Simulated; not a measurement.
# TbZn, PBE with spin-orbit coupling: a self-consistent calculation at fixed positions

Program: an electronic-structure code (development build), plane waves with its own PAW datasets. The cell is a known structure type with other elements put in, then strained and with its atoms displaced. It was generated, and needn't be a real material.

## Input

Lengths are in Å, energies in eV and positions fractional. Keys for the starting density, mixing and convergence are left out.

```yaml
crystal:
  lattice:
    - [3.683875, -0.027265, -0.021026]
    - [-0.027265, 3.569049, 0.014765]
    - [-0.021026, 0.014765, 3.630956]
  atoms:
    - { symbol: Tb, position: [0.004058, 0.007449, 0.008155], spin: 6, spin_axis: [-0.00579, 0.00407, 0.99997] }
    - { symbol: Zn, position: [0.526857, 0.508824, 0.508175] }
kpoints:
  mp_grid: { grid: [5, 5, 5], shift: [0.5, 0.0, 0.5] }
magnetization:
  noncollinear: true
  spin_orbit: true
scf:
  occupations: { method: fermi_dirac }
hamiltonian:
  pseudopotentials: { kind: paw_fr }
  xc: pbe
basis:
  ecutwfc: 420
```

## Result

- Free energy: -13274.6526 eV per cell, -6637.3263 eV per atom (its zero depends on the PAW datasets)
- Energy extrapolated to zero smearing: -13274.5394 eV per cell
- Valence electrons: 31
- k-points at the start of the run: 125
- Spin: spinor wavefunctions
- Total spin moment of the cell: about (4.1, 0.1, 4.4) μB

Electrons near each atom are the smooth valence density's integral over a sphere (radii in Å: Tb 1.40, Zn 1.40). The spheres may overlap, only waves up to 11 Å⁻¹ are summed, and the values aren't ionic charges. The spin moments are the program's own, under a smooth weight round each atom that overlaps its neighbours', so an atom can show some of a neighbour's spin and they needn't add up to the total.

| Atom | Electrons | Spin moment (x, y, z), μB |
|---|---|---|
| Tb 1 | 16.77 | 3.80, 0.05, 4.09 |
| Zn 2 | 11.19 | 0.01, 0.00, 0.01 |

Long-wave Fourier components of the smooth valence density, as its integral over the cell times exp(-iG·r), in electrons:

| h k l | d, Å | Re | Im |
|---|---|---|---|
| 1 0 0 | 3.683 | 3.99 | 1.25 |
| 0 0 1 | 3.631 | 3.79 | -0.19 |
| 0 1 0 | 3.569 | 3.72 | -0.09 |
| 1 0 -1 | 2.601 | 17.8 | -0.64 |
| 1 -1 0 | 2.582 | 17.8 | -0.66 |
| 1 0 1 | 2.571 | 17.5 | -2.45 |
| 0 1 1 | 2.555 | 17.6 | -1.80 |
| 1 1 0 | 2.544 | 17.4 | -2.42 |
| 0 1 -1 | 2.535 | 17.5 | 0.01 |
| 1 -1 -1 | 2.118 | 1.70 | 1.01 |
| 1 -1 1 | 2.091 | 1.73 | 0.83 |
| 1 1 -1 | 2.086 | 1.73 | 0.95 |
| 1 1 1 | 2.081 | 1.81 | 0.77 |
| 2 0 0 | 1.842 | 12.4 | -2.31 |

This state isn't known to be the ground state. An open f shell has many self-consistent states, and a run often ends in a higher one.
